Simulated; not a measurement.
# ZrO2, PBEsol: a self-consistent calculation at fixed positions

Program: an electronic-structure code (development build), plane waves with its own PAW datasets. The cell matches entry 1521753 of the Crystallography Open Database, at 0.986 times its volume per atom.

## Input

Lengths are in Å, energies in eV and positions fractional. Keys for the starting density, mixing and convergence are left out.

```yaml
crystal:
  lattice:
    - [0.0, 2.53303106, 2.53303106]
    - [2.53303106, 0.0, 2.53303106]
    - [2.53303106, 2.53303106, 0.0]
  atoms:
    - { symbol: Zr, position: [0.0, 0.0, 0.0] }
    - { symbol: O, position: [0.25, 0.25, 0.25] }
    - { symbol: O, position: [0.75, 0.75, 0.75] }
kpoints:
  mp_grid: { grid: [6, 6, 6], shift: [0.0, 0.0, 0.0] }
magnetization:
  spin_polarized: false
scf:
  occupations: { method: fermi_dirac }
  lower_state_search: "off"
hamiltonian:
  pseudopotentials: { kind: paw }
  xc: pbesol
basis:
  ecutwfc: 420
```

## Result

- Free energy: -5255.6285 eV per cell, -1751.8762 eV per atom (its zero depends on the PAW datasets)
- Energy extrapolated to zero smearing: -5255.6285 eV per cell
- Valence electrons: 24
- k-points at the start of the run: 16
- Spin: not polarised

Electrons near each atom are the smooth valence density's integral over a sphere (radii in Å: Zr 1.40, O 0.95). The spheres may overlap, only waves up to 11 Å⁻¹ are summed, and the values aren't ionic charges.

| Atom | Electrons |
|---|---|
| Zr 1 | 10.24 |
| O 2 | 5.79 |
| O 3 | 5.79 |

Long-wave Fourier components of the smooth valence density, as its integral over the cell times exp(-iG·r), in electrons:

| h k l | d, Å | Re | Im |
|---|---|---|---|
| 0 0 1 | 2.925 | 5.70 | 0.00 |
| 0 1 0 | 2.925 | 5.70 | 0.00 |
| 1 0 0 | 2.925 | 5.70 | 0.00 |
| 1 1 1 | 2.925 | 5.70 | 0.00 |
| 0 1 1 | 2.533 | -3.28 | 0.00 |
| 1 0 1 | 2.533 | -3.28 | 0.00 |
| 1 1 0 | 2.533 | -3.28 | 0.00 |
| 0 1 -1 | 1.791 | 7.61 | 0.00 |
| 1 0 -1 | 1.791 | 7.61 | 0.00 |
| 1 1 2 | 1.791 | 7.61 | 0.00 |
| 1 2 1 | 1.791 | 7.61 | 0.00 |
| 1 -1 0 | 1.791 | 7.61 | 0.00 |
| 2 1 1 | 1.791 | 7.61 | 0.00 |
| 0 1 2 | 1.528 | 1.51 | 0.00 |

This state isn't known to be the ground state.
